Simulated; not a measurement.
# Pt2P3, PBE0: a self-consistent calculation at fixed positions

Program: an electronic-structure code (development build), plane waves with its own PAW datasets. The cell is a known structure type with other elements put in, then strained and with its atoms displaced. It was generated, and needn't be a real material.

## Input

Lengths are in Å, energies in eV and positions fractional. Keys for the starting density, mixing and convergence are left out.

```yaml
crystal:
  lattice:
    - [4.07425, -0.00877, 0.021407]
    - [-2.04472, 3.53301, 0.002584]
    - [0.026226, 0.018796, 5.08661]
  atoms:
    - { symbol: Pt, position: [0.363015, 0.685811, 0.140662] }
    - { symbol: Pt, position: [0.687554, 0.342069, 0.8117] }
    - { symbol: P, position: [0.0265, 0.030441, 0.003531] }
    - { symbol: P, position: [0.350481, 0.66578, 0.64307] }
    - { symbol: P, position: [0.712308, 0.371817, 0.368929] }
kpoints:
  mp_grid: { grid: [3, 3, 2], shift: [0, 0, 0] }
magnetization:
  spin_polarized: false
scf:
  occupations: { method: fermi_dirac }
hamiltonian:
  pseudopotentials: { kind: paw }
  xc: pbe0
basis:
  ecutwfc: 420
```

## Result

The hybrid ran on the mesh above. Its free energy and density were then corrected to a 5×5×4 mesh, by adding the change that a PBE run showed between the two meshes.

- Free energy: -27312.1254 eV per cell, -5462.4251 eV per atom (its zero depends on the PAW datasets)
- Valence electrons: 51
- k-points at the start of the run: 10
- Spin: not polarised

Electrons near each atom are the smooth valence density's integral over a sphere (radii in Å: Pt 1.40, P 1.39). The spheres may overlap, only waves up to 11 Å⁻¹ are summed, and the values aren't ionic charges.

| Atom | Electrons |
|---|---|
| Pt 1 | 17.40 |
| Pt 2 | 17.48 |
| P 3 | 4.92 |
| P 4 | 4.74 |
| P 5 | 4.74 |

Long-wave Fourier components of the smooth valence density, as its integral over the cell times exp(-iG·r), in electrons:

| h k l | d, Å | Re | Im |
|---|---|---|---|
| 0 0 1 | 5.086 | 14.0 | 2.36 |
| 1 -1 0 | 3.535 | -12.3 | 1.13 |
| 0 1 0 | 3.529 | -12.1 | 0.92 |
| 1 0 0 | 3.522 | -12.4 | 2.03 |
| 1 0 1 | 2.913 | -16.5 | -0.84 |
| 1 -1 1 | 2.910 | 10.7 | 0.96 |
| 0 1 1 | 2.909 | 11.7 | 0.48 |
| 1 -1 -1 | 2.896 | -15.8 | 4.57 |
| 0 1 -1 | 2.889 | -15.7 | 4.42 |
| 1 0 -1 | 2.878 | 9.55 | -3.00 |
| 0 0 2 | 2.543 | -7.65 | -2.59 |
| 1 0 2 | 2.074 | -6.90 | -0.90 |
| 0 1 2 | 2.071 | 14.2 | 2.72 |
| 1 -1 2 | 2.070 | 14.3 | 3.00 |

This state isn't known to be the ground state.
